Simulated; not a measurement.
# S2Si2Zr2, PBE: a self-consistent calculation at fixed positions

Program: an electronic-structure code (development build), plane waves with its own PAW datasets. The cell is strained, with displaced atoms. It was generated, and needn't be a real material.

## Input

Lengths are in Å, energies in eV and positions fractional. Keys for the starting density, mixing and convergence are left out.

```yaml
crystal:
  lattice:
    - [3.586475, 0.01035, 0.019391]
    - [0.01035, 3.572249, -0.035073]
    - [0.044072, -0.079715, 8.011899]
  atoms:
    - { symbol: S, position: [0.043407, 0.448738, 0.668533] }
    - { symbol: S, position: [0.488783, 0.902973, 0.376359] }
    - { symbol: Si, position: [0.024771, 0.94951, 0.989837] }
    - { symbol: Si, position: [0.51321, 0.589273, 0.026923] }
    - { symbol: Zr, position: [0.00719, 0.579797, 0.280578] }
    - { symbol: Zr, position: [0.49256, 0.983005, 0.733937] }
kpoints:
  mp_grid: { grid: [5, 5, 3], shift: [0.0, 0.5, 0.0] }
magnetization:
  spin_polarized: false
scf:
  occupations: { method: fermi_dirac }
  lower_state_search: "off"
hamiltonian:
  pseudopotentials: { kind: paw }
  xc: pbe
basis:
  ecutwfc: 420
```

## Result

- Free energy: -11447.5892 eV per cell, -1907.9315 eV per atom (its zero depends on the PAW datasets)
- Energy extrapolated to zero smearing: -11447.5673 eV per cell
- Valence electrons: 44
- k-points at the start of the run: 38
- Spin: not polarised

Electrons near each atom are the smooth valence density's integral over a sphere (radii in Å: S 1.32, Si 1.40, Zr 1.40). The spheres may overlap, only waves up to 11 Å⁻¹ are summed, and the values aren't ionic charges.

| Atom | Electrons |
|---|---|
| S 1 | 5.58 |
| S 2 | 5.74 |
| Si 3 | 3.77 |
| Si 4 | 3.77 |
| Zr 5 | 10.45 |
| Zr 6 | 10.23 |

Long-wave Fourier components of the smooth valence density, as its integral over the cell times exp(-iG·r), in electrons:

| h k l | d, Å | Re | Im |
|---|---|---|---|
| 0 0 1 | 8.010 | -2.81 | 0.69 |
| 0 0 2 | 4.005 | -13.0 | 1.50 |
| 1 0 0 | 3.586 | -0.13 | -2.00 |
| 0 1 0 | 3.572 | 0.57 | 6.54 |
| 1 0 1 | 3.287 | 0.79 | -7.36 |
| 0 1 -1 | 3.286 | -4.42 | -8.35 |
| 1 0 -1 | 3.260 | -0.51 | 8.42 |
| 0 1 1 | 3.238 | 4.85 | 7.75 |
| 0 1 -2 | 2.692 | 3.02 | -3.04 |
| 1 0 2 | 2.687 | -1.14 | -0.05 |
| 0 0 3 | 2.670 | 9.02 | -2.38 |
| 1 0 -2 | 2.657 | -0.55 | 1.42 |
| 0 1 2 | 2.640 | -2.23 | -0.74 |
| 1 1 0 | 2.538 | -11.0 | 0.20 |

This state isn't known to be the ground state.
